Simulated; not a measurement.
# Li4Cd2Sn2Se8, r2SCAN: a self-consistent calculation at fixed positions

Program: an electronic-structure code (development build), plane waves with its own PAW datasets. The cell is a known structure type with other elements put in, at an estimated volume. It was generated, and needn't be a real material.

## Input

Lengths are in Å, energies in eV and positions fractional. Keys for the starting density, mixing and convergence are left out.

```yaml
crystal:
  lattice:
    - [6.778731, 0.0, 0.0]
    - [0.0, 7.096793, 0.0]
    - [-0.009374, 0.0, 8.528589]
  atoms:
    - { symbol: Li, position: [0.05, 0.84, 0.89] }
    - { symbol: Li, position: [0.55, 0.16, 0.39] }
    - { symbol: Li, position: [0.54, 0.689, 0.114] }
    - { symbol: Li, position: [0.04, 0.311, 0.614] }
    - { symbol: Cd, position: [0.5253, 0.67983, 0.64247] }
    - { symbol: Cd, position: [0.0253, 0.32017, 0.14247] }
    - { symbol: Sn, position: [0.02507, 0.82275, 0.38942] }
    - { symbol: Sn, position: [0.52507, 0.17725, 0.88942] }
    - { symbol: Se, position: [0.64052, 0.34149, 0.65309] }
    - { symbol: Se, position: [0.14052, 0.65851, 0.15309] }
    - { symbol: Se, position: [0.64566, 0.85216, 0.88273] }
    - { symbol: Se, position: [0.14566, 0.14784, 0.38273] }
    - { symbol: Se, position: [0.66495, 0.81335, 0.39573] }
    - { symbol: Se, position: [0.16495, 0.18665, 0.89573] }
    - { symbol: Se, position: [0.15131, 0.6802, 0.62928] }
    - { symbol: Se, position: [0.65131, 0.3198, 0.12928] }
kpoints:
  mp_grid: { grid: [3, 3, 2], shift: [0.0, 0.0, 0.5] }
magnetization:
  spin_polarized: false
scf:
  occupations: { method: fermi_dirac, width: 0.0406 }
  lower_state_search: "off"
hamiltonian:
  pseudopotentials: { kind: paw }
  xc: r2scan
basis:
  ecutwfc: 500
```

## Result

- Free energy: -73272.9457 eV per cell, -4579.5591 eV per atom (its zero depends on the PAW datasets)
- Energy extrapolated to zero smearing: -73272.9457 eV per cell
- Valence electrons: 208
- k-points at the start of the run: 6
- Spin: not polarised

Electrons near each atom are the smooth valence density's integral over a sphere (radii in Å: Li 1.40, Cd 1.40, Sn 1.40, Se 1.40). The spheres may overlap, only waves up to 11 Å⁻¹ are summed, and the values aren't ionic charges.

| Atom | Electrons |
|---|---|
| Li 1 | 2.62 |
| Li 2 | 2.62 |
| Li 3 | 2.65 |
| Li 4 | 2.65 |
| Cd 5 | 18.93 |
| Cd 6 | 18.93 |
| Sn 7 | 12.46 |
| Sn 8 | 12.46 |
| Se 9 | 15.18 |
| Se 10 | 15.18 |
| Se 11 | 15.22 |
| Se 12 | 15.22 |
| Se 13 | 15.22 |
| Se 14 | 15.22 |
| Se 15 | 15.20 |
| Se 16 | 15.20 |

Long-wave Fourier components of the smooth valence density, as its integral over the cell times exp(-iG·r), in electrons:

| h k l | d, Å | Re | Im |
|---|---|---|---|
| 0 1 0 | 7.097 | -3.39 | 0.00 |
| 0 1 1 | 5.455 | -9.54 | -36.8 |
| 0 1 -1 | 5.455 | 9.54 | -36.8 |
| 1 0 -1 | 5.309 | 8.13 | 40.2 |
| 1 0 1 | 5.304 | -4.40 | -40.7 |
| 1 1 0 | 4.902 | -2.85 | -8.44 |
| 1 -1 0 | 4.902 | 2.85 | 8.44 |
| 0 0 2 | 4.264 | -3.13 | -10.9 |
| 1 1 -1 | 4.251 | -16.6 | -0.85 |
| 1 -1 -1 | 4.251 | -16.6 | -0.85 |
| 1 1 1 | 4.248 | -15.7 | 8.51 |
| 1 -1 1 | 4.248 | -15.7 | 8.51 |
| 0 1 2 | 3.655 | 13.6 | 71.0 |
| 0 1 -2 | 3.655 | 13.6 | -71.0 |

This state isn't known to be the ground state.
